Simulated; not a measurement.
# F8Ba2Cu2, PBE +U: a self-consistent calculation at fixed positions

Program: an electronic-structure code (development build), plane waves with its own PAW datasets. The cell matches entry 1534092 of the Crystallography Open Database, at 0.997 times its volume per atom.

## Input

Lengths are in Å, energies in eV and positions fractional. Keys for the starting density, mixing and convergence are left out.

```yaml
crystal:
  lattice:
    - [2.2353621, 6.97776571, 0.0]
    - [2.2353621, -6.97776571, 0.0]
    - [0.0, 0.0, -5.54445712]
  atoms:
    - { symbol: F, position: [0.9321, 0.0679, 0.965] }
    - { symbol: F, position: [0.0679, 0.9321, 0.465] }
    - { symbol: F, position: [0.4812, 0.5188, 0.6635] }
    - { symbol: F, position: [0.5188, 0.4812, 0.1635] }
    - { symbol: F, position: [0.302, 0.698, 0.7573] }
    - { symbol: F, position: [0.698, 0.302, 0.2573] }
    - { symbol: F, position: [0.3291, 0.6709, 0.245] }
    - { symbol: F, position: [0.6709, 0.3291, 0.745] }
    - { symbol: Ba, position: [0.137, 0.863, 0.0] }
    - { symbol: Ba, position: [0.863, 0.137, 0.5] }
    - { symbol: Cu, position: [0.4074, 0.5926, 0.9761] }
    - { symbol: Cu, position: [0.5926, 0.4074, 0.4761] }
kpoints:
  mp_grid: { grid: [4, 4, 3], shift: [0.5, 0.5, 0.5] }
magnetization:
  spin_polarized: true
scf:
  occupations: { method: fermi_dirac, width: 0.0559 }
hamiltonian:
  pseudopotentials: { kind: paw }
  xc: pbe
  hubbard:
    projectors: all-electron-ortho-atomic
    sites: [{ species: Cu, l: d, u_eff: 3.92 }]
basis:
  ecutwfc: 420
```

## Result

- Free energy: -31625.3919 eV per cell, -2635.4493 eV per atom (its zero depends on the PAW datasets)
- Energy extrapolated to zero smearing: -31625.3919 eV per cell
- Valence electrons: 114
- k-points at the start of the run: 24 (the crystal's symmetry wasn't imposed)
- Spin: collinear
- Total spin moment of the cell: about 0.0 μB

Electrons near each atom are the smooth valence density's integral over a sphere (radii in Å: F 0.96, Ba 1.40, Cu 1.40). The spheres may overlap, only waves up to 11 Å⁻¹ are summed, and the values aren't ionic charges. The spin moments are the program's own, from other spheres that don't overlap.

| Atom | Electrons | Spin moment, μB |
|---|---|---|
| F 1 | 6.69 | 0.00 |
| F 2 | 6.69 | 0.00 |
| F 3 | 6.74 | 0.01 |
| F 4 | 6.74 | -0.01 |
| F 5 | 6.72 | -0.06 |
| F 6 | 6.72 | 0.06 |
| F 7 | 6.73 | -0.06 |
| F 8 | 6.73 | 0.06 |
| Ba 9 | 7.34 | 0.00 |
| Ba 10 | 7.34 | 0.00 |
| Cu 11 | 19.08 | -0.74 |
| Cu 12 | 19.08 | 0.74 |

Long-wave Fourier components of the smooth valence density, as its integral over the cell times exp(-iG·r), in electrons:

| h k l | d, Å | Re | Im |
|---|---|---|---|
| 1 -1 0 | 6.978 | 15.6 | 0.00 |
| 1 -1 1 | 4.341 | -6.18 | 26.9 |
| 1 -1 -1 | 4.341 | 6.18 | 26.9 |
| 0 1 0 | 4.258 | -30.7 | 0.00 |
| 1 0 0 | 4.258 | -30.7 | 0.00 |
| 2 -2 0 | 3.489 | -22.2 | 0.00 |
| 0 1 1 | 3.377 | -3.37 | 18.1 |
| 0 1 -1 | 3.377 | 3.37 | 18.1 |
| 1 0 1 | 3.377 | 3.37 | -18.1 |
| 1 0 -1 | 3.377 | -3.37 | -18.1 |
| 1 -2 0 | 3.223 | 12.1 | 0.00 |
| 2 -1 0 | 3.223 | 12.1 | 0.00 |
| 2 -2 1 | 2.953 | -9.21 | 29.8 |
| 2 -2 -1 | 2.953 | 9.21 | 29.8 |

This state isn't known to be the ground state.
